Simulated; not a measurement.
# BiRhRb2F6, PBE +U: a self-consistent calculation at fixed positions

Program: an electronic-structure code (development build), plane waves with its own PAW datasets. The cell is a known structure type with other elements put in, at an estimated volume. It was generated, and needn't be a real material.

## Input

Lengths are in Å, energies in eV and positions fractional. Keys for the starting density, mixing and convergence are left out.

```yaml
crystal:
  lattice:
    - [0.0, 4.297498, 4.297498]
    - [4.297498, 0.0, 4.297498]
    - [4.297498, 4.297498, 0.0]
  atoms:
    - { symbol: Bi, position: [0.5, 0.5, 0.5] }
    - { symbol: Rh, position: [0.0, 0.0, 0.0], spin: 1.0 }
    - { symbol: Rb, position: [0.25, 0.25, 0.25] }
    - { symbol: Rb, position: [0.75, 0.75, 0.75] }
    - { symbol: F, position: [0.766, 0.234, 0.234] }
    - { symbol: F, position: [0.234, 0.766, 0.234] }
    - { symbol: F, position: [0.234, 0.766, 0.766] }
    - { symbol: F, position: [0.766, 0.234, 0.766] }
    - { symbol: F, position: [0.234, 0.234, 0.766] }
    - { symbol: F, position: [0.766, 0.766, 0.234] }
kpoints:
  mp_grid: { grid: [4, 4, 4], shift: [0.0, 0.0, 0.0] }
magnetization:
  spin_polarized: true
scf:
  occupations: { method: fermi_dirac }
hamiltonian:
  pseudopotentials: { kind: paw }
  xc: pbe
  hubbard:
    sites: [{ species: Rh, l: d, u_eff: 2.37 }]
    projectors: all-electron-ortho-atomic
basis:
  ecutwfc: 420
```

## Result

- Free energy: -30184.5620 eV per cell, -3018.4562 eV per atom (its zero depends on the PAW datasets)
- Energy extrapolated to zero smearing: -30184.4815 eV per cell
- Valence electrons: 92
- k-points at the start of the run: 8
- Spin: collinear, with every site's spin moment under 0.01 μB

Electrons near each atom are the smooth valence density's integral over a sphere (radii in Å: Bi 1.40, Rh 1.40, Rb 1.40, F 0.96). The spheres may overlap, only waves up to 11 Å⁻¹ are summed, and the values aren't ionic charges.

| Atom | Electrons |
|---|---|
| Bi 1 | 12.77 |
| Rh 2 | 16.74 |
| Rb 3 | 7.48 |
| Rb 4 | 7.48 |
| F 5 | 6.73 |
| F 6 | 6.73 |
| F 7 | 6.73 |
| F 8 | 6.73 |
| F 9 | 6.73 |
| F 10 | 6.73 |

Eigenvalues of the Hubbard occupation matrices (spin up; spin down):

- Rh 2 4d: 0.47 0.47 0.99 0.99 0.99; 0.47 0.47 0.99 0.99 0.99

Long-wave Fourier components of the smooth valence density, as its integral over the cell times exp(-iG·r), in electrons:

| h k l | d, Å | Re | Im |
|---|---|---|---|
| 0 0 1 | 4.962 | 6.63 | 0.00 |
| 0 1 0 | 4.962 | 6.63 | 0.00 |
| 1 0 0 | 4.962 | 6.63 | 0.00 |
| 1 1 1 | 4.962 | 6.63 | 0.00 |
| 0 1 1 | 4.298 | 24.8 | 0.00 |
| 1 0 1 | 4.298 | 24.8 | 0.00 |
| 1 1 0 | 4.298 | 24.8 | 0.00 |
| 0 1 -1 | 3.039 | 16.6 | 0.00 |
| 1 0 -1 | 3.039 | 16.6 | 0.00 |
| 1 1 2 | 3.039 | 16.6 | 0.00 |
| 1 2 1 | 3.039 | 16.6 | 0.00 |
| 1 -1 0 | 3.039 | 16.6 | 0.00 |
| 2 1 1 | 3.039 | 16.6 | 0.00 |
| 0 1 2 | 2.591 | 1.75 | 0.00 |

A later search on this cell and these settings reached a state 28 meV per atom lower, so the state above isn't the ground state.
